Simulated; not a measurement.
# Ge4Au2, r2SCAN: a self-consistent calculation at fixed positions

Program: an electronic-structure code (development build), plane waves with its own PAW datasets. The cell is a known structure type with other elements put in, then strained and with its atoms displaced. It was generated, and needn't be a real material.

## Input

Lengths are in Å, energies in eV and positions fractional. Keys for the starting density, mixing and convergence are left out.

```yaml
crystal:
  lattice:
    - [-0.002425, 3.886864, 0.002059]
    - [3.884554, -0.002425, 0.003708]
    - [1.934819, 1.938752, -6.542739]
  atoms:
    - { symbol: Ge, position: [0.48997, 0.497883, 0.147878] }
    - { symbol: Ge, position: [0.243091, 0.685406, 0.647913] }
    - { symbol: Ge, position: [0.372565, 0.807082, 0.32158] }
    - { symbol: Ge, position: [0.56883, 0.589397, 0.85583] }
    - { symbol: Au, position: [0.991114, 0.020299, 0.019385] }
    - { symbol: Au, position: [0.709035, 0.228304, 0.516499] }
kpoints:
  mp_grid: { grid: [5, 5, 3], shift: [0.5, 0.5, 0.5] }
magnetization:
  spin_polarized: false
scf:
  occupations: { method: fermi_dirac }
  lower_state_search: "off"
hamiltonian:
  pseudopotentials: { kind: paw }
  xc: r2scan
basis:
  ecutwfc: 500
```

## Result

- Free energy: -43529.6399 eV per cell, -7254.9400 eV per atom (its zero depends on the PAW datasets)
- Energy extrapolated to zero smearing: -43529.5972 eV per cell
- Valence electrons: 94
- k-points at the start of the run: 38
- Spin: not polarised

Electrons near each atom are the smooth valence density's integral over a sphere (radii in Å: Ge 1.40, Au 1.40). The spheres may overlap, only waves up to 11 Å⁻¹ are summed, and the values aren't ionic charges.

| Atom | Electrons |
|---|---|
| Ge 1 | 14.26 |
| Ge 2 | 13.57 |
| Ge 3 | 13.90 |
| Ge 4 | 13.80 |
| Au 5 | 17.95 |
| Au 6 | 17.97 |

Long-wave Fourier components of the smooth valence density, as its integral over the cell times exp(-iG·r), in electrons:

| h k l | d, Å | Re | Im |
|---|---|---|---|
| 0 0 1 | 6.546 | 2.29 | -1.76 |
| 1 0 0 | 3.727 | -17.4 | -0.59 |
| 0 1 0 | 3.726 | -4.87 | 10.2 |
| 1 0 1 | 3.725 | 3.88 | 5.73 |
| 0 1 1 | 3.722 | -1.76 | -1.82 |
| 0 0 2 | 3.273 | 10.1 | -7.32 |
| 0 1 -1 | 2.904 | 1.88 | 9.73 |
| 1 0 -1 | 2.904 | 9.10 | -5.02 |
| 1 0 2 | 2.901 | 11.1 | 10.6 |
| 0 1 2 | 2.899 | 9.78 | -17.2 |
| 1 -1 0 | 2.749 | 1.21 | 9.27 |
| 1 1 1 | 2.746 | -1.87 | -8.64 |
| 1 -1 1 | 2.535 | 38.9 | -1.11 |
| 1 -1 -1 | 2.534 | 37.9 | 2.37 |

This state isn't known to be the ground state.
